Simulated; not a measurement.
# V2Fe2, a composed functional: a self-consistent calculation at fixed positions

Program: an electronic-structure code (development build), plane waves with its own PAW datasets. The cell is strained, with displaced atoms. It was generated, and needn't be a real material.

## Input

Lengths are in Å, energies in eV and positions fractional. Keys for the starting density, mixing and convergence are left out.

```yaml
crystal:
  lattice:
    - [2.965669, -0.015143, -2.945591]
    - [0.000997, 2.971163, 0.01614]
    - [2.982087, 0.017137, 2.962009]
  atoms:
    - { symbol: V, position: [0.105073, 0.352771, 0.498092], spin: 2.0 }
    - { symbol: V, position: [0.449744, 0.550445, 0.994831], spin: 2.0 }
    - { symbol: Fe, position: [0.952212, 0.076062, 0.987747], spin: 4.0 }
    - { symbol: Fe, position: [0.56335, 0.003178, 0.550008], spin: 4.0 }
kpoints:
  mp_grid: { grid: [4, 6, 4], shift: [0, 0, 0] }
magnetization:
  spin_polarized: true
scf:
  occupations: { method: fermi_dirac }
hamiltonian:
  pseudopotentials: { kind: paw }
  xc:
    exchange: pbe
    correlation: pbe
    exx: { coeff: 0.23, omega: 0.118 }
basis:
  ecutwfc: 420
```

## Result

- Free energy: -14778.8383 eV per cell, -3694.7096 eV per atom (its zero depends on the PAW datasets)
- Energy extrapolated to zero smearing: -14778.8074 eV per cell
- Valence electrons: 58
- k-points at the start of the run: 52
- Spin: collinear
- Total spin moment of the cell: about 1.2 μB

Electrons near each atom are the smooth valence density's integral over a sphere (radii in Å: V 1.40, Fe 1.40). The spheres may overlap, only waves up to 11 Å⁻¹ are summed, and the values aren't ionic charges. The spin moments are the program's own, from other spheres that don't overlap.

| Atom | Electrons | Spin moment, μB |
|---|---|---|
| V 1 | 12.63 | -1.59 |
| V 2 | 12.48 | -1.62 |
| Fe 3 | 15.97 | 2.77 |
| Fe 4 | 16.07 | 2.67 |

Long-wave Fourier components of the smooth valence density, as the integral over the cell of the density times exp(-iG·r), in electrons:

| h k l | d, Å | Re | Im |
|---|---|---|---|
| 0 0 1 | 4.203 | 0.61 | 5.38 |
| 1 0 0 | 4.180 | -1.21 | -0.30 |
| 1 0 1 | 2.974 | 4.82 | -1.07 |
| 0 1 0 | 2.971 | 8.66 | -9.57 |
| 1 0 -1 | 2.954 | 7.99 | 4.44 |
| 0 1 1 | 2.436 | -2.80 | 7.01 |
| 1 -1 0 | 2.430 | 3.56 | 21.7 |
| 0 1 -1 | 2.417 | -3.35 | -0.18 |
| 1 1 0 | 2.413 | 0.90 | 0.32 |
| 1 -1 -1 | 2.106 | 20.3 | 2.49 |
| 1 1 1 | 2.103 | 26.9 | -4.91 |
| 0 0 2 | 2.102 | 27.6 | -3.26 |
| 1 -1 1 | 2.101 | 17.1 | -1.26 |
| 2 0 0 | 2.090 | 19.5 | -3.54 |

This state isn't known to be the ground state.
